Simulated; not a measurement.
# As4PtYb, PBE: a self-consistent calculation at fixed positions

Program: an electronic-structure code (development build), plane waves with its own PAW datasets. The cell is a known structure type with other elements put in, at an estimated volume. It was generated, and needn't be a real material.

## Input

Lengths are in Å, energies in eV and positions fractional. Keys for the starting density, mixing and convergence are left out.

```yaml
crystal:
  lattice:
    - [0.0, 3.792442, 3.792442]
    - [3.792442, 0.0, 3.792442]
    - [3.792442, 3.792442, 0.0]
  atoms:
    - { symbol: As, position: [0.37413, 0.37413, 0.37413] }
    - { symbol: As, position: [0.87761, 0.37413, 0.37413] }
    - { symbol: As, position: [0.37413, 0.37413, 0.87761] }
    - { symbol: As, position: [0.37413, 0.87761, 0.37413] }
    - { symbol: Pt, position: [0.0, 0.0, 0.0] }
    - { symbol: Yb, position: [0.75, 0.75, 0.75] }
kpoints:
  mp_grid: { grid: [4, 4, 4], shift: [0.0, 0.0, 0.0] }
magnetization:
  spin_polarized: false
scf:
  occupations: { method: fermi_dirac }
  lower_state_search: "off"
hamiltonian:
  pseudopotentials: { kind: paw }
  xc: pbe
basis:
  ecutwfc: 420
```

## Result

- Free energy: -45742.4968 eV per cell, -7623.7495 eV per atom (its zero depends on the PAW datasets)
- Energy extrapolated to zero smearing: -45742.4203 eV per cell
- Valence electrons: 102
- k-points at the start of the run: 8
- Spin: not polarised

Electrons near each atom are the smooth valence density's integral over a sphere (radii in Å: As 1.40, Pt 1.40, Yb 1.40). The spheres may overlap, only waves up to 11 Å⁻¹ are summed, and the values aren't ionic charges.

| Atom | Electrons |
|---|---|
| As 1 | 14.15 |
| As 2 | 14.15 |
| As 3 | 14.15 |
| As 4 | 14.15 |
| Pt 5 | 16.81 |
| Yb 6 | 22.08 |

Long-wave Fourier components of the smooth valence density, as its integral over the cell times exp(-iG·r), in electrons:

| h k l | d, Å | Re | Im |
|---|---|---|---|
| 0 0 1 | 4.379 | -2.79 | 2.11 |
| 0 1 0 | 4.379 | -2.79 | 2.11 |
| 1 0 0 | 4.379 | -2.79 | 2.11 |
| 1 1 1 | 4.379 | -2.79 | -2.11 |
| 0 1 1 | 3.792 | -5.94 | 0.00 |
| 1 0 1 | 3.792 | -5.94 | 0.00 |
| 1 1 0 | 3.792 | -5.94 | 0.00 |
| 0 1 -1 | 2.682 | 24.9 | 0.00 |
| 1 0 -1 | 2.682 | 24.9 | 0.00 |
| 1 1 2 | 2.682 | 24.9 | 0.00 |
| 1 -1 0 | 2.682 | 24.9 | 0.00 |
| 1 2 1 | 2.682 | 24.9 | 0.00 |
| 2 1 1 | 2.682 | 24.9 | 0.00 |
| 0 1 2 | 2.287 | 19.5 | -24.9 |

This state isn't known to be the ground state.
